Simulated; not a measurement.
# Ga8Th8, r2SCAN: a self-consistent calculation at fixed positions

Program: an electronic-structure code (development build), plane waves with its own PAW datasets. The cell is strained, with displaced atoms. It was generated, and needn't be a real material.

## Input

Lengths are in Å, energies in eV and positions fractional. Keys for the starting density, mixing and convergence are left out.

```yaml
crystal:
  lattice:
    - [16.267527, 0.068951, 0.095438]
    - [0.017447, 4.14015, -0.013351]
    - [0.035341, -0.019539, 6.204372]
  atoms:
    - { symbol: Ga, position: [0.10944, 0.220052, 0.226627] }
    - { symbol: Ga, position: [0.400707, 0.775232, 0.745343] }
    - { symbol: Ga, position: [0.603896, 0.229188, 0.257617] }
    - { symbol: Ga, position: [0.89414, 0.748807, 0.742235] }
    - { symbol: Th, position: [0.03867, 0.239919, 0.762181] }
    - { symbol: Th, position: [0.458197, 0.744727, 0.262216] }
    - { symbol: Th, position: [0.538623, 0.251528, 0.738034] }
    - { symbol: Th, position: [0.960607, 0.723841, 0.24783] }
    - { symbol: Ga, position: [0.360018, 0.275447, 0.993003] }
    - { symbol: Ga, position: [0.152734, 0.770351, 0.467634] }
    - { symbol: Ga, position: [0.855407, 0.195484, 0.493984] }
    - { symbol: Ga, position: [0.649221, 0.743624, 0.00517] }
    - { symbol: Th, position: [0.283844, 0.270056, 0.472791] }
    - { symbol: Th, position: [0.217243, 0.759676, 0.980357] }
    - { symbol: Th, position: [0.785581, 0.262685, 0.000405] }
    - { symbol: Th, position: [0.711871, 0.789278, 0.493623] }
kpoints:
  mp_grid: { grid: [2, 4, 3], shift: [0.0, 0.5, 0.5] }
magnetization:
  spin_polarized: false
scf:
  occupations: { method: fermi_dirac }
  lower_state_search: "off"
hamiltonian:
  pseudopotentials: { kind: paw }
  xc: r2scan
basis:
  ecutwfc: 500
```

## Result

- Free energy: -136287.4002 eV per cell, -8517.9625 eV per atom (its zero depends on the PAW datasets)
- Energy extrapolated to zero smearing: -136287.1718 eV per cell
- Valence electrons: 200
- k-points at the start of the run: 12
- Spin: not polarised

Electrons near each atom are the smooth valence density's integral over a sphere (radii in Å: Ga 1.40, Th 1.40). The spheres may overlap, only waves up to 11 Å⁻¹ are summed, and the values aren't ionic charges.

| Atom | Electrons |
|---|---|
| Ga 1 | 12.24 |
| Ga 2 | 12.23 |
| Ga 3 | 12.24 |
| Ga 4 | 12.21 |
| Th 5 | 8.45 |
| Th 6 | 8.49 |
| Th 7 | 8.47 |
| Th 8 | 8.46 |
| Ga 9 | 12.24 |
| Ga 10 | 12.25 |
| Ga 11 | 12.27 |
| Ga 12 | 12.21 |
| Th 13 | 8.49 |
| Th 14 | 8.49 |
| Th 15 | 8.47 |
| Th 16 | 8.46 |

Long-wave Fourier components of the smooth valence density, as its integral over the cell times exp(-iG·r), in electrons:

| h k l | d, Å | Re | Im |
|---|---|---|---|
| 1 0 0 | 16.266 | -1.33 | -0.14 |
| 2 0 0 | 8.133 | -1.80 | 0.67 |
| 0 0 1 | 6.204 | -0.01 | -3.45 |
| 1 0 1 | 5.819 | -18.6 | -2.29 |
| 1 0 -1 | 5.774 | -15.3 | 0.01 |
| 3 0 0 | 5.422 | -2.41 | 0.25 |
| 2 0 1 | 4.960 | -30.1 | 1.09 |
| 2 0 -1 | 4.905 | 30.9 | -4.56 |
| 0 1 0 | 4.140 | 7.55 | 0.60 |
| 3 0 1 | 4.106 | 24.8 | -4.85 |
| 4 0 0 | 4.067 | -43.2 | 6.32 |
| 3 0 -1 | 4.059 | 23.2 | -6.37 |
| 1 1 0 | 4.020 | 2.30 | 2.45 |
| 1 -1 0 | 4.004 | 3.15 | 2.10 |

This state isn't known to be the ground state.
